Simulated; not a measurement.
# Y2O2Cl2, a composed functional: a self-consistent calculation at fixed positions

Program: an electronic-structure code (development build), plane waves with its own PAW datasets. The cell is a known structure type with other elements put in, at an estimated volume. It was generated, and needn't be a real material.

## Input

Lengths are in Å, energies in eV and positions fractional. Keys for the starting density, mixing and convergence are left out.

```yaml
crystal:
  lattice:
    - [3.934484, 0.0, 0.0]
    - [0.0, 3.934484, 0.0]
    - [0.0, 0.0, 6.672351]
  atoms:
    - { symbol: "Y", position: [0.0, 0.5, 0.17] }
    - { symbol: "Y", position: [0.5, 0.0, 0.83] }
    - { symbol: O, position: [0.0, 0.0, 0.0] }
    - { symbol: O, position: [0.5, 0.5, 0.0] }
    - { symbol: Cl, position: [0.0, 0.5, 0.63] }
    - { symbol: Cl, position: [0.5, 0.0, 0.37] }
kpoints:
  mp_grid: { grid: [3, 3, 2], shift: [0, 0, 0] }
magnetization:
  spin_polarized: false
scf:
  occupations: { method: gaussian, width: 0.0122 }
hamiltonian:
  pseudopotentials: { kind: paw }
  xc:
    exchange: pbe
    correlation: pbe
    exx: { coeff: 0.218, omega: 0.163 }
basis:
  ecutwfc: 420
```

## Result

The hybrid ran on the mesh above. Its free energy and density were then corrected to a 5×5×3 mesh, by adding the change that a PBE run showed between the two meshes.

- Free energy: -11010.3130 eV per cell, -1835.0522 eV per atom (its zero depends on the PAW datasets)
- Valence electrons: 48
- k-points at the start of the run: 6
- Spin: not polarised

Electrons near each atom are the smooth valence density's integral over a sphere (radii in Å: Y 1.40, O 0.95, Cl 1.28). The spheres may overlap, only waves up to 11 Å⁻¹ are summed, and the values aren't ionic charges.

| Atom | Electrons |
|---|---|
| Y 1 | 8.85 |
| Y 2 | 8.85 |
| O 3 | 5.78 |
| O 4 | 5.78 |
| Cl 5 | 6.28 |
| Cl 6 | 6.28 |

Long-wave Fourier components of the smooth valence density, as its integral over the cell times exp(-iG·r), in electrons:

| h k l | d, Å | Re | Im |
|---|---|---|---|
| 0 0 1 | 6.672 | 11.9 | 0.00 |
| 0 1 1 | 3.389 | 0.00 | 4.30 |
| 0 1 -1 | 3.389 | 0.00 | -4.30 |
| 1 0 1 | 3.389 | 0.00 | -4.30 |
| 1 0 -1 | 3.389 | 0.00 | 4.30 |
| 0 0 2 | 3.336 | 3.16 | 0.00 |
| 1 1 0 | 2.782 | -7.13 | 0.00 |
| 1 -1 0 | 2.782 | -7.13 | 0.00 |
| 1 1 1 | 2.568 | 7.77 | 0.00 |
| 1 1 -1 | 2.568 | 7.77 | 0.00 |
| 1 -1 1 | 2.568 | 7.77 | 0.00 |
| 1 -1 -1 | 2.568 | 7.77 | 0.00 |
| 0 1 2 | 2.545 | 0.00 | 12.6 |
| 0 1 -2 | 2.545 | 0.00 | -12.6 |

This state isn't known to be the ground state.
